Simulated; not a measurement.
# Ca2NBr, a composed functional: a self-consistent calculation at fixed positions

Program: an electronic-structure code (development build), plane waves with its own PAW datasets. The cell is a known structure type with other elements put in, at an estimated volume. It was generated, and needn't be a real material.

## Input

Lengths are in Å, energies in eV and positions fractional. Keys for the starting density, mixing and convergence are left out.

```yaml
crystal:
  lattice:
    - [3.79068, 0.0, 0.0]
    - [-1.89534, 3.282827, 0.0]
    - [0.0, -2.188548, 7.01699]
  atoms:
    - { symbol: Ca, position: [0.2277, 0.4554, 0.6831] }
    - { symbol: Ca, position: [0.7723, 0.5446, 0.3169] }
    - { symbol: "N", position: [0.5, 0.0, 0.5] }
    - { symbol: Br, position: [0.0, 0.0, 0.0] }
kpoints:
  mp_grid: { grid: [6, 6, 3], shift: [0.0, 0.5, 0.0] }
magnetization:
  spin_polarized: false
scf:
  occupations: { method: fermi_dirac, width: 0.0149 }
  lower_state_search: "off"
hamiltonian:
  pseudopotentials: { kind: paw }
  xc:
    exchange: { pbe: { weight: 1.0, kappa: 0.558, mu: 0.226 } }
    correlation: { pbe: { weight: 1.0, beta: 0.0792 } }
basis:
  ecutwfc: 420
```

## Result

- Free energy: -6793.1108 eV per cell, -1698.2777 eV per atom (its zero depends on the PAW datasets)
- Energy extrapolated to zero smearing: -6793.1108 eV per cell
- Valence electrons: 32
- k-points at the start of the run: 33
- Spin: not polarised

Electrons near each atom are the smooth valence density's integral over a sphere (radii in Å: Ca 1.40, N 1.02, Br 1.40). The spheres may overlap, only waves up to 11 Å⁻¹ are summed, and the values aren't ionic charges.

| Atom | Electrons |
|---|---|
| Ca 1 | 8.50 |
| Ca 2 | 8.50 |
| N 3 | 4.64 |
| Br 4 | 6.13 |

Long-wave Fourier components of the smooth valence density, as its integral over the cell times exp(-iG·r), in electrons:

| h k l | d, Å | Re | Im |
|---|---|---|---|
| 0 0 1 | 7.017 | -6.06 | 0.00 |
| 0 0 2 | 3.509 | -0.67 | 0.00 |
| 0 1 -1 | 3.244 | 1.15 | 0.00 |
| 1 0 0 | 3.244 | 1.15 | 0.00 |
| 1 -1 0 | 3.244 | 1.15 | 0.00 |
| 0 1 0 | 3.134 | -4.43 | 0.00 |
| 1 0 -1 | 3.134 | -4.43 | 0.00 |
| 1 -1 1 | 3.134 | -4.43 | 0.00 |
| 1 0 1 | 2.785 | 14.7 | 0.00 |
| 1 -1 -1 | 2.785 | 14.7 | 0.00 |
| 0 1 -2 | 2.785 | 14.7 | 0.00 |
| 0 1 1 | 2.589 | 5.47 | 0.00 |
| 1 0 -2 | 2.589 | 5.47 | 0.00 |
| 1 -1 2 | 2.589 | 5.47 | 0.00 |

This state isn't known to be the ground state.
